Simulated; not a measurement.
# Zn6Re2C8, PBE: a self-consistent calculation at fixed positions

Program: an electronic-structure code (development build), plane waves with its own PAW datasets. The cell is a known structure type with other elements put in, then strained and with its atoms displaced. It was generated, and needn't be a real material.

## Input

Lengths are in Å, energies in eV and positions fractional. Keys for the starting density, mixing and convergence are left out.

```yaml
crystal:
  lattice:
    - [6.157396, 1.1e-05, 0.000303]
    - [1.0e-05, 5.335825, 7.0e-05]
    - [0.000246, 6.6e-05, 4.994239]
  atoms:
    - { symbol: Zn, position: [0.256615, 0.841765, 0.654948] }
    - { symbol: Zn, position: [0.245347, 0.155066, 0.16036] }
    - { symbol: Zn, position: [0.751744, 0.844759, 0.66402] }
    - { symbol: Zn, position: [0.752324, 0.152367, 0.165064] }
    - { symbol: Zn, position: [0.997473, 0.317843, 0.676921] }
    - { symbol: Zn, position: [0.504677, 0.675269, 0.174535] }
    - { symbol: Re, position: [0.007013, 0.680868, 0.15922] }
    - { symbol: Re, position: [0.499823, 0.319216, 0.663338] }
    - { symbol: C, position: [0.752566, 0.839726, 0.026677] }
    - { symbol: C, position: [0.750648, 0.164404, 0.525246] }
    - { symbol: C, position: [0.247553, 0.835466, 0.021428] }
    - { symbol: C, position: [0.243602, 0.152331, 0.52501] }
    - { symbol: C, position: [0.003543, 0.297703, 0.108136] }
    - { symbol: C, position: [0.508968, 0.703268, 0.60432] }
    - { symbol: C, position: [0.998174, 0.67551, 0.584175] }
    - { symbol: C, position: [0.505201, 0.323071, 0.087468] }
kpoints:
  mp_grid: { grid: [3, 4, 4], shift: [0.0, 0.0, 0.5] }
magnetization:
  spin_polarized: false
scf:
  occupations: { method: fermi_dirac }
  lower_state_search: "off"
hamiltonian:
  pseudopotentials: { kind: paw }
  xc: pbe
basis:
  ecutwfc: 420
```

## Result

- Free energy: -43630.0661 eV per cell, -2726.8791 eV per atom (its zero depends on the PAW datasets)
- Energy extrapolated to zero smearing: -43629.9670 eV per cell
- Valence electrons: 134
- k-points at the start of the run: 24
- Spin: not polarised

Electrons near each atom are the smooth valence density's integral over a sphere (radii in Å: Zn 1.40, Re 1.40, C 1.06). The spheres may overlap, only waves up to 11 Å⁻¹ are summed, and the values aren't ionic charges.

| Atom | Electrons |
|---|---|
| Zn 1 | 13.20 |
| Zn 2 | 13.19 |
| Zn 3 | 13.27 |
| Zn 4 | 13.24 |
| Zn 5 | 12.25 |
| Zn 6 | 12.21 |
| Re 7 | 14.39 |
| Re 8 | 14.25 |
| C 9 | 4.28 |
| C 10 | 4.29 |
| C 11 | 4.31 |
| C 12 | 4.24 |
| C 13 | 4.20 |
| C 14 | 4.20 |
| C 15 | 4.00 |
| C 16 | 4.01 |

Long-wave Fourier components of the smooth valence density, as its integral over the cell times exp(-iG·r), in electrons:

| h k l | d, Å | Re | Im |
|---|---|---|---|
| 1 0 0 | 6.157 | 0.41 | 0.22 |
| 0 1 0 | 5.336 | 6.48 | 0.12 |
| 0 0 1 | 4.994 | -0.03 | -0.08 |
| 1 1 0 | 4.032 | 0.85 | 0.70 |
| 1 -1 0 | 4.032 | 0.25 | -0.54 |
| 1 0 1 | 3.879 | 1.73 | -1.70 |
| 1 0 -1 | 3.879 | 2.57 | 1.48 |
| 0 1 1 | 3.646 | -0.91 | 1.52 |
| 0 1 -1 | 3.646 | 0.10 | 1.61 |
| 1 1 1 | 3.138 | 0.18 | -0.56 |
| 1 -1 1 | 3.138 | 1.09 | -0.77 |
| 1 -1 -1 | 3.137 | 0.94 | 0.98 |
| 1 1 -1 | 3.137 | -0.09 | 1.92 |
| 2 0 0 | 3.079 | -0.18 | -1.01 |

This state isn't known to be the ground state.
